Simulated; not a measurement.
# La3Cu3Pd2, a composed functional: a self-consistent calculation at fixed positions

Program: an electronic-structure code (development build), plane waves with its own PAW datasets. The cell is a crystal's, with a point defect. It was generated, and needn't be a real material.

## Input

Lengths are in Å, energies in eV and positions fractional. Keys for the starting density, mixing and convergence are left out.

```yaml
crystal:
  lattice:
    - [7.157257, 0.136323, 0.063639]
    - [-3.46057, 6.416582, -0.340244]
    - [0.032551, -0.182163, 3.827304]
  atoms:
    - { symbol: La, position: [0.583808, 0.004573, 0.488894] }
    - { symbol: La, position: [0.412199, 0.419894, 0.486685] }
    - { symbol: La, position: [0.008996, 0.593205, 0.554673] }
    - { symbol: Cu, position: [0.247498, 0.0074, 0.984992] }
    - { symbol: Cu, position: [0.78691, 0.757854, 0.999182] }
    - { symbol: Cu, position: [0.003144, 0.261727, 0.978951] }
    - { symbol: Pd, position: [0.351666, 0.680884, 0.972687] }
    - { symbol: Pd, position: [0.666194, 0.316928, 0.004339] }
kpoints:
  mp_grid: { grid: [3, 3, 5], shift: [0.0, 0.0, 0.5] }
magnetization:
  spin_polarized: false
scf:
  occupations: { method: fermi_dirac }
  lower_state_search: "off"
hamiltonian:
  pseudopotentials: { kind: paw }
  xc: { exchange: { rpbe: 0.15, rpw86: 0.85 }, correlation: lda }
basis:
  ecutwfc: 420
```

## Result

- Free energy: -53270.8669 eV per cell, -6658.8584 eV per atom (its zero depends on the PAW datasets)
- Energy extrapolated to zero smearing: -53270.7892 eV per cell
- Valence electrons: 126
- k-points at the start of the run: 23
- Spin: not polarised

Electrons near each atom are the smooth valence density's integral over a sphere (radii in Å: La 1.40, Cu 1.40, Pd 1.40). The spheres may overlap, only waves up to 11 Å⁻¹ are summed, and the values aren't ionic charges.

| Atom | Electrons |
|---|---|
| La 1 | 8.39 |
| La 2 | 8.37 |
| La 3 | 8.38 |
| Cu 4 | 18.45 |
| Cu 5 | 18.40 |
| Cu 6 | 18.45 |
| Pd 7 | 17.58 |
| Pd 8 | 17.57 |

Long-wave Fourier components of the smooth valence density, as its integral over the cell times exp(-iG·r), in electrons:

| h k l | d, Å | Re | Im |
|---|---|---|---|
| 0 1 0 | 6.459 | -2.20 | -0.54 |
| 1 0 0 | 6.362 | -1.77 | -0.50 |
| 1 -1 0 | 6.158 | -5.76 | -1.97 |
| 0 0 1 | 3.814 | 58.5 | 6.76 |
| 1 1 0 | 3.754 | 3.10 | -17.6 |
| 1 -2 0 | 3.628 | 3.17 | -25.7 |
| 2 -1 0 | 3.576 | 10.2 | 15.9 |
| 0 1 -1 | 3.430 | 9.07 | -0.02 |
| 1 -1 1 | 3.337 | 3.34 | -4.65 |
| 1 0 -1 | 3.314 | 5.25 | -2.50 |
| 1 0 1 | 3.230 | 12.1 | 3.64 |
| 0 2 0 | 3.230 | -22.4 | 1.46 |
| 2 0 0 | 3.181 | -14.3 | 6.34 |
| 1 -1 -1 | 3.155 | 6.75 | -0.25 |

This state isn't known to be the ground state.
